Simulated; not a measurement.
# CaSnB2O6, a composed functional: a self-consistent calculation at fixed positions

Program: an electronic-structure code (development build), plane waves with its own PAW datasets. The cell is strained, with displaced atoms. It was generated, and needn't be a real material.

## Input

Lengths are in Å, energies in eV and positions fractional. Keys for the starting density, mixing and convergence are left out.

```yaml
crystal:
  lattice:
    - [2.368397, 4.171717, 0.065795]
    - [-2.525314, 4.262313, -0.102609]
    - [-2.287202, 1.427516, 5.381249]
  atoms:
    - { symbol: Ca, position: [0.985374, 0.005029, 0.996263] }
    - { symbol: Sn, position: [0.502958, 0.997181, 0.49975] }
    - { symbol: B, position: [0.241244, 0.526154, 0.72627] }
    - { symbol: B, position: [0.75771, 0.476581, 0.278466] }
    - { symbol: O, position: [0.517848, 0.204159, 0.727684] }
    - { symbol: O, position: [0.271469, 0.772178, 0.727712] }
    - { symbol: O, position: [0.932072, 0.552085, 0.73905] }
    - { symbol: O, position: [0.487158, 0.784863, 0.269491] }
    - { symbol: O, position: [0.723708, 0.215118, 0.270697] }
    - { symbol: O, position: [0.06507, 0.434558, 0.286333] }
kpoints:
  mp_grid: { grid: [5, 5, 4], shift: [0.5, 0.5, 0.5] }
magnetization:
  spin_polarized: false
scf:
  occupations: { method: fermi_dirac }
hamiltonian:
  pseudopotentials: { kind: paw }
  xc:
    exchange: { pbe: { weight: 1.0, kappa: 0.91, mu: 0.2534 } }
    correlation: { pbesol: 1.0 }
basis:
  ecutwfc: 420
```

## Result

- Free energy: -11650.1990 eV per cell, -1165.0199 eV per atom (its zero depends on the PAW datasets)
- Energy extrapolated to zero smearing: -11650.1990 eV per cell
- Valence electrons: 66
- k-points at the start of the run: 50
- Spin: not polarised

Electrons near each atom are the smooth valence density's integral over a sphere (radii in Å: Ca 1.40, Sn 1.40, B 1.15, O 0.95). The spheres may overlap, only waves up to 11 Å⁻¹ are summed, and the values aren't ionic charges.

| Atom | Electrons |
|---|---|
| Ca 1 | 8.50 |
| Sn 2 | 12.67 |
| B 3 | 5.09 |
| B 4 | 5.04 |
| O 5 | 5.85 |
| O 6 | 5.99 |
| O 7 | 5.85 |
| O 8 | 5.88 |
| O 9 | 5.92 |
| O 10 | 5.89 |

Long-wave Fourier components of the smooth valence density, as the integral over the cell of the density times exp(-iG·r), in electrons:

| h k l | d, Å | Re | Im |
|---|---|---|---|
| 0 0 1 | 5.462 | -8.65 | 0.30 |
| 0 1 1 | 4.091 | -5.91 | -0.21 |
| 1 1 0 | 4.089 | -4.77 | 0.42 |
| 1 0 0 | 4.085 | -5.15 | 1.06 |
| 0 1 0 | 3.906 | 8.01 | -0.27 |
| 1 1 1 | 3.738 | 7.09 | 0.40 |
| 1 0 -1 | 3.630 | 8.04 | 0.29 |
| 1 0 1 | 3.002 | 20.4 | 1.01 |
| 1 1 -1 | 2.947 | 21.4 | 0.21 |
| 0 1 2 | 2.874 | 20.5 | -1.06 |
| 0 0 2 | 2.731 | -13.8 | 1.40 |
| 0 1 -1 | 2.688 | 2.25 | 0.17 |
| 1 1 2 | 2.579 | 1.02 | -0.76 |
| 1 0 -2 | 2.508 | 1.26 | -1.16 |

This state isn't known to be the ground state.
